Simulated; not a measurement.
# Te6I4, PBE: a self-consistent calculation at fixed positions

Program: an electronic-structure code (development build), plane waves with its own PAW datasets. The cell is a known structure type with other elements put in, at an estimated volume. It was generated, and needn't be a real material.

## Input

Lengths are in Å, energies in eV and positions fractional. Keys for the starting density, mixing and convergence are left out.

```yaml
crystal:
  lattice:
    - [0.0, 4.390855, 0.0]
    - [7.858272, -2.195428, 0.0]
    - [0.943157, 0.0, -10.780317]
  atoms:
    - { symbol: Te, position: [0.375, 0.75, 0.966] }
    - { symbol: Te, position: [0.625, 0.25, 0.034] }
    - { symbol: Te, position: [0.78, 0.56, 0.663] }
    - { symbol: Te, position: [0.22, 0.44, 0.337] }
    - { symbol: I, position: [0.615, 0.23, 0.555] }
    - { symbol: I, position: [0.385, 0.77, 0.445] }
    - { symbol: Te, position: [0.032, 0.064, 0.718] }
    - { symbol: Te, position: [0.968, 0.936, 0.282] }
    - { symbol: I, position: [0.205, 0.41, 0.855] }
    - { symbol: I, position: [0.795, 0.59, 0.145] }
kpoints:
  mp_grid: { grid: [4, 3, 2], shift: [0.5, 0.0, 0.0] }
magnetization:
  spin_polarized: false
scf:
  occupations: { method: fermi_dirac }
  lower_state_search: "off"
hamiltonian:
  pseudopotentials: { kind: paw }
  xc: pbe
basis:
  ecutwfc: 420
```

## Result

- Free energy: -71925.1033 eV per cell, -7192.5103 eV per atom (its zero depends on the PAW datasets)
- Energy extrapolated to zero smearing: -71924.9150 eV per cell
- Valence electrons: 164
- k-points at the start of the run: 12
- Spin: not polarised

Electrons near each atom are the smooth valence density's integral over a sphere (radii in Å: Te 1.40, I 1.40). The spheres may overlap, only waves up to 11 Å⁻¹ are summed, and the values aren't ionic charges.

| Atom | Electrons |
|---|---|
| Te 1 | 13.92 |
| Te 2 | 13.92 |
| Te 3 | 13.93 |
| Te 4 | 13.93 |
| I 5 | 14.97 |
| I 6 | 14.97 |
| Te 7 | 13.92 |
| Te 8 | 13.92 |
| I 9 | 14.94 |
| I 10 | 14.94 |

Long-wave Fourier components of the smooth valence density, as its integral over the cell times exp(-iG·r), in electrons:

| h k l | d, Å | Re | Im |
|---|---|---|---|
| 0 0 1 | 10.780 | -2.77 | 0.00 |
| 0 1 0 | 7.828 | -22.4 | 0.00 |
| 0 1 1 | 6.614 | 8.08 | 0.00 |
| 0 1 -1 | 6.087 | -28.5 | 0.00 |
| 0 0 2 | 5.390 | 2.28 | 0.00 |
| 0 1 2 | 4.632 | -11.3 | 0.00 |
| 0 1 -2 | 4.269 | 6.39 | 0.00 |
| 1 0 0 | 4.228 | -1.02 | 0.00 |
| 1 -1 0 | 4.228 | -1.02 | 0.00 |
| 1 0 1 | 3.968 | 0.73 | 0.00 |
| 1 -1 -1 | 3.968 | 0.73 | 0.00 |
| 0 2 0 | 3.914 | -3.62 | 0.00 |
| 1 0 -1 | 3.905 | -2.81 | 0.00 |
| 1 -1 1 | 3.905 | -2.81 | 0.00 |

This state isn't known to be the ground state.
